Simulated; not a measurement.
# NaInC3, BLYP: a self-consistent calculation at fixed positions

Program: an electronic-structure code (development build), plane waves with its own PAW datasets. The cell is a known structure type with other elements put in, at an estimated volume. It was generated, and needn't be a real material.

## Input

Lengths are in Å, energies in eV and positions fractional. Keys for the starting density, mixing and convergence are left out.

```yaml
crystal:
  lattice:
    - [2.662665, 2.94977, 0.0]
    - [2.662665, -2.94977, 0.0]
    - [0.0, 0.0, -3.750885]
  atoms:
    - { symbol: Na, position: [0.0, 0.0, 0.0] }
    - { symbol: In, position: [0.5, 0.5, 0.5] }
    - { symbol: C, position: [0.0, 0.0, 0.5] }
    - { symbol: C, position: [0.5, 0.0, 0.0] }
    - { symbol: C, position: [0.0, 0.5, 0.0] }
kpoints:
  mp_grid: { grid: [5, 5, 5], shift: [0.0, 0.0, 0.5] }
magnetization:
  spin_polarized: false
scf:
  occupations: { method: fermi_dirac, width: 0.0524 }
  lower_state_search: "off"
hamiltonian:
  pseudopotentials: { kind: paw }
  xc: blyp
basis:
  ecutwfc: 420
```

## Result

- Free energy: -7840.4513 eV per cell, -1568.0903 eV per atom (its zero depends on the PAW datasets)
- Energy extrapolated to zero smearing: -7840.4347 eV per cell
- Valence electrons: 34
- k-points at the start of the run: 27
- Spin: not polarised

Electrons near each atom are the smooth valence density's integral over a sphere (radii in Å: Na 1.40, In 1.40, C 1.06). The spheres may overlap, only waves up to 11 Å⁻¹ are summed, and the values aren't ionic charges.

| Atom | Electrons |
|---|---|
| Na 1 | 10.29 |
| In 2 | 11.27 |
| C 3 | 3.35 |
| C 4 | 3.32 |
| C 5 | 3.32 |

Long-wave Fourier components of the smooth valence density, as its integral over the cell times exp(-iG·r), in electrons:

| h k l | d, Å | Re | Im |
|---|---|---|---|
| 0 1 0 | 3.953 | 1.14 | 0.00 |
| 1 0 0 | 3.953 | 1.14 | 0.00 |
| 0 0 1 | 3.751 | 1.20 | 0.00 |
| 1 -1 0 | 2.950 | 11.8 | 0.00 |
| 0 1 1 | 2.721 | 11.2 | 0.00 |
| 0 1 -1 | 2.721 | 11.2 | 0.00 |
| 1 0 1 | 2.721 | 11.2 | 0.00 |
| 1 0 -1 | 2.721 | 11.2 | 0.00 |
| 1 1 0 | 2.663 | 11.0 | 0.00 |
| 1 -1 1 | 2.319 | -4.60 | 0.00 |
| 1 -1 -1 | 2.319 | -4.60 | 0.00 |
| 1 1 1 | 2.171 | -3.81 | 0.00 |
| 1 1 -1 | 2.171 | -3.81 | 0.00 |
| 0 2 0 | 1.976 | 13.2 | 0.00 |

This state isn't known to be the ground state.
